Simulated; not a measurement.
# Ca2C2O6, PBE: a self-consistent calculation at fixed positions

Program: an electronic-structure code (development build), plane waves with its own PAW datasets. The cell matches entry 4502443 of the Crystallography Open Database, at 1.027 times its volume per atom.

## Input

Lengths are in Å, energies in eV and positions fractional. Keys for the starting density, mixing and convergence are left out.

```yaml
crystal:
  lattice:
    - [5.020871, 0.0, 0.0]
    - [-2.510435, 4.348207, 0.0]
    - [-2.510435, 1.449402, 5.715371]
  atoms:
    - { symbol: Ca, position: [0.0, 0.0, 0.0] }
    - { symbol: Ca, position: [0.5, 0.5, 0.5] }
    - { symbol: C, position: [0.25, 0.75, 0.75] }
    - { symbol: C, position: [0.75, 0.25, 0.25] }
    - { symbol: O, position: [0.5079, 0.75, 0.75] }
    - { symbol: O, position: [0.25, 0.0079, 0.75] }
    - { symbol: O, position: [0.9921, 0.4921, 0.75] }
    - { symbol: O, position: [0.4921, 0.25, 0.25] }
    - { symbol: O, position: [0.75, 0.9921, 0.25] }
    - { symbol: O, position: [0.0079, 0.5079, 0.25] }
kpoints:
  mp_grid: { grid: [4, 4, 3], shift: [0.5, 0.5, 0.5] }
magnetization:
  spin_polarized: false
scf:
  occupations: { method: fermi_dirac, width: 0.1204 }
  lower_state_search: "off"
hamiltonian:
  pseudopotentials: { kind: paw }
  xc: pbe
basis:
  ecutwfc: 420
```

## Result

- Free energy: -7548.1654 eV per cell, -754.8165 eV per atom (its zero depends on the PAW datasets)
- Energy extrapolated to zero smearing: -7548.1654 eV per cell
- Valence electrons: 64
- k-points at the start of the run: 16
- Spin: not polarised

Electrons near each atom are the smooth valence density's integral over a sphere (radii in Å: Ca 1.40, C 1.06, O 0.95). The spheres may overlap, only waves up to 11 Å⁻¹ are summed, and the values aren't ionic charges.

| Atom | Electrons |
|---|---|
| Ca 1 | 8.52 |
| Ca 2 | 8.52 |
| C 3 | 5.86 |
| C 4 | 5.86 |
| O 5 | 5.96 |
| O 6 | 5.96 |
| O 7 | 5.96 |
| O 8 | 5.96 |
| O 9 | 5.96 |
| O 10 | 5.96 |

Long-wave Fourier components of the smooth valence density, as its integral over the cell times exp(-iG·r), in electrons:

| h k l | d, Å | Re | Im |
|---|---|---|---|
| 1 0 -1 | 3.878 | -0.72 | 0.00 |
| 1 -1 0 | 3.878 | -0.72 | 0.00 |
| 0 1 1 | 3.878 | -0.72 | 0.00 |
| 0 1 -1 | 3.053 | 23.6 | 0.00 |
| 1 0 1 | 3.053 | 23.6 | 0.00 |
| 1 -1 -2 | 3.053 | 23.6 | 0.00 |
| 0 0 2 | 2.858 | -19.3 | 0.00 |
| 1 1 0 | 2.510 | 4.05 | 0.00 |
| 1 -2 -1 | 2.510 | 4.05 | 0.00 |
| 2 -1 -1 | 2.510 | 4.05 | 0.00 |
| 1 1 1 | 2.299 | 15.2 | 0.00 |
| 1 1 -1 | 2.299 | -15.2 | 0.00 |
| 1 -2 0 | 2.299 | 15.2 | 0.00 |
| 1 -2 -2 | 2.299 | -15.2 | 0.00 |

This state isn't known to be the ground state.
